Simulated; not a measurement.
# STh, PBE: a self-consistent calculation at fixed positions

Program: an electronic-structure code (development build), plane waves with its own PAW datasets. The cell is a known structure type with other elements put in, at an estimated volume. It was generated, and needn't be a real material.

## Input

Lengths are in Å, energies in eV and positions fractional. Keys for the starting density, mixing and convergence are left out.

```yaml
crystal:
  lattice:
    - [0.0, 2.815406, 2.815406]
    - [2.815406, 0.0, 2.815406]
    - [2.815406, 2.815406, 0.0]
  atoms:
    - { symbol: S, position: [0.5, 0.5, 0.5] }
    - { symbol: Th, position: [0.0, 0.0, 0.0] }
kpoints:
  mp_grid: { grid: [6, 6, 6], shift: [0.0, 0.0, 0.0] }
magnetization:
  spin_polarized: false
scf:
  occupations: { method: fermi_dirac }
  lower_state_search: "off"
hamiltonian:
  pseudopotentials: { kind: paw }
  xc: pbe
basis:
  ecutwfc: 420
```

## Result

- Free energy: -14139.3834 eV per cell, -7069.6917 eV per atom (its zero depends on the PAW datasets)
- Energy extrapolated to zero smearing: -14139.3497 eV per cell
- Valence electrons: 18
- k-points at the start of the run: 16
- Spin: not polarised

Electrons near each atom are the smooth valence density's integral over a sphere (radii in Å: S 1.32, Th 1.40). The spheres may overlap, only waves up to 11 Å⁻¹ are summed, and the values aren't ionic charges.

| Atom | Electrons |
|---|---|
| S 1 | 5.65 |
| Th 2 | 8.68 |

Long-wave Fourier components of the smooth valence density, as its integral over the cell times exp(-iG·r), in electrons:

| h k l | d, Å | Re | Im |
|---|---|---|---|
| 0 0 1 | 3.251 | 1.48 | 0.00 |
| 0 1 0 | 3.251 | 1.48 | 0.00 |
| 1 0 0 | 3.251 | 1.48 | 0.00 |
| 1 1 1 | 3.251 | 1.48 | 0.00 |
| 0 1 1 | 2.815 | 5.66 | 0.00 |
| 1 0 1 | 2.815 | 5.66 | 0.00 |
| 1 1 0 | 2.815 | 5.66 | 0.00 |
| 0 1 -1 | 1.991 | 1.83 | 0.00 |
| 1 0 -1 | 1.991 | 1.83 | 0.00 |
| 1 1 2 | 1.991 | 1.83 | 0.00 |
| 1 2 1 | 1.991 | 1.83 | 0.00 |
| 1 -1 0 | 1.991 | 1.83 | 0.00 |
| 2 1 1 | 1.991 | 1.83 | 0.00 |
| 0 1 2 | 1.698 | 0.03 | 0.00 |

This state isn't known to be the ground state.
